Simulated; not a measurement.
# Mg2Cd, PBE: a self-consistent calculation at fixed positions

Program: an electronic-structure code (development build), plane waves with its own PAW datasets. The cell is a known structure type with other elements put in, at an estimated volume. It was generated, and needn't be a real material.

## Input

Lengths are in Å, energies in eV and positions fractional. Keys for the starting density, mixing and convergence are left out.

```yaml
crystal:
  lattice:
    - [0.0, 2.950928, 0.0]
    - [2.950928, 0.0, 0.0]
    - [1.475464, 1.475464, -6.911248]
  atoms:
    - { symbol: Mg, position: [0.324, 0.324, 0.352] }
    - { symbol: Mg, position: [0.676, 0.676, 0.648] }
    - { symbol: Cd, position: [0.0, 0.0, 0.0] }
kpoints:
  mp_grid: { grid: [6, 6, 3], shift: [0.5, 0.5, 0.5] }
magnetization:
  spin_polarized: false
scf:
  occupations: { method: fermi_dirac }
  lower_state_search: "off"
hamiltonian:
  pseudopotentials: { kind: paw }
  xc: pbe
basis:
  ecutwfc: 420
```

## Result

- Free energy: -12101.9594 eV per cell, -4033.9865 eV per atom (its zero depends on the PAW datasets)
- Energy extrapolated to zero smearing: -12101.9467 eV per cell
- Valence electrons: 40
- k-points at the start of the run: 33
- Spin: not polarised

Electrons near each atom are the smooth valence density's integral over a sphere (radii in Å: Mg 1.40, Cd 1.40). The spheres may overlap, only waves up to 11 Å⁻¹ are summed, and the values aren't ionic charges.

| Atom | Electrons |
|---|---|
| Mg 1 | 9.02 |
| Mg 2 | 9.02 |
| Cd 3 | 18.78 |

Long-wave Fourier components of the smooth valence density, as its integral over the cell times exp(-iG·r), in electrons:

| h k l | d, Å | Re | Im |
|---|---|---|---|
| 0 0 1 | 6.911 | 7.39 | 0.00 |
| 0 0 2 | 3.456 | 10.4 | 0.00 |
| 0 1 0 | 2.886 | 6.86 | 0.00 |
| 0 1 1 | 2.886 | 6.88 | 0.00 |
| 1 0 0 | 2.886 | 6.86 | 0.00 |
| 1 0 1 | 2.886 | 6.88 | 0.00 |
| 0 1 2 | 2.485 | 24.3 | 0.00 |
| 0 1 -1 | 2.485 | 24.3 | 0.00 |
| 1 0 2 | 2.485 | 24.3 | 0.00 |
| 1 0 -1 | 2.485 | 24.3 | 0.00 |
| 0 0 3 | 2.304 | 22.4 | 0.00 |
| 1 1 1 | 2.087 | 21.5 | 0.00 |
| 1 -1 0 | 2.087 | 21.5 | 0.00 |
| 0 1 3 | 2.018 | 0.88 | 0.00 |

This state isn't known to be the ground state.
